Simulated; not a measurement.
# Si2Zr2O8, a composed functional: a self-consistent calculation at fixed positions

Program: an electronic-structure code (development build), plane waves with its own PAW datasets. The cell is strained, with displaced atoms. It was generated, and needn't be a real material.

## Input

Lengths are in Å, energies in eV and positions fractional. Keys for the starting density, mixing and convergence are left out.

```yaml
crystal:
  lattice:
    - [-3.387851, 3.412295, 3.065674]
    - [3.381252, -3.382758, 3.025637]
    - [3.34567, 3.340577, -3.032947]
  atoms:
    - { symbol: Si, position: [0.37787, 0.635584, 0.745811] }
    - { symbol: Si, position: [0.621912, 0.378076, 0.239998] }
    - { symbol: Zr, position: [0.855751, 0.118259, 0.736828] }
    - { symbol: Zr, position: [0.130416, 0.889923, 0.266123] }
    - { symbol: O, position: [0.235175, 0.17351, 0.044376] }
    - { symbol: O, position: [0.180399, 0.598714, 0.911045] }
    - { symbol: O, position: [0.630062, 0.236098, 0.473872] }
    - { symbol: O, position: [0.191808, 0.271602, 0.560502] }
    - { symbol: O, position: [0.746122, 0.801324, 0.906471] }
    - { symbol: O, position: [0.777607, 0.696951, 0.409863] }
    - { symbol: O, position: [0.382982, 0.827173, 0.550491] }
    - { symbol: O, position: [0.790207, 0.351544, 0.064584] }
kpoints:
  mp_grid: { grid: [4, 4, 4], shift: [0.5, 0.5, 0.5] }
magnetization:
  spin_polarized: false
scf:
  occupations: { method: gaussian, width: 0.0434 }
  lower_state_search: "off"
hamiltonian:
  pseudopotentials: { kind: paw }
  xc: { exchange: r2scan, correlation: pbesol }
basis:
  ecutwfc: 500
```

## Result

- Free energy: -14264.7205 eV per cell, -1188.7267 eV per atom (its zero depends on the PAW datasets)
- Energy extrapolated to zero smearing: -14264.7205 eV per cell
- Valence electrons: 80
- k-points at the start of the run: 32
- Spin: not polarised

Electrons near each atom are the smooth valence density's integral over a sphere (radii in Å: Si 1.40, Zr 1.40, O 0.95). The spheres may overlap, only waves up to 11 Å⁻¹ are summed, and the values aren't ionic charges.

| Atom | Electrons |
|---|---|
| Si 1 | 6.37 |
| Si 2 | 7.55 |
| Zr 3 | 10.00 |
| Zr 4 | 9.88 |
| O 5 | 5.83 |
| O 6 | 5.89 |
| O 7 | 5.87 |
| O 8 | 5.91 |
| O 9 | 5.87 |
| O 10 | 6.04 |
| O 11 | 5.90 |
| O 12 | 5.94 |

Long-wave Fourier components of the smooth valence density, as the integral over the cell of the density times exp(-iG·r), in electrons:

| h k l | d, Å | Re | Im |
|---|---|---|---|
| 1 -1 0 | 4.795 | 0.38 | -1.17 |
| 0 0 1 | 4.736 | -2.26 | 2.18 |
| 1 0 0 | 4.545 | 6.95 | 1.48 |
| 1 0 -1 | 4.520 | 10.3 | 0.33 |
| 0 1 0 | 4.510 | 6.56 | -2.00 |
| 0 1 -1 | 4.501 | -7.33 | -0.89 |
| 1 -1 1 | 3.376 | -20.8 | -0.45 |
| 1 -1 -1 | 3.363 | 22.6 | 2.89 |
| 1 1 -1 | 3.046 | 3.95 | 3.23 |
| 2 -1 0 | 2.725 | 5.31 | 0.60 |
| 2 -1 -1 | 2.716 | -3.50 | -0.82 |
| 1 -2 1 | 2.704 | 6.30 | -1.95 |
| 1 -2 0 | 2.703 | 3.86 | -1.67 |
| 1 0 1 | 2.701 | 4.43 | -0.46 |

This state isn't known to be the ground state.
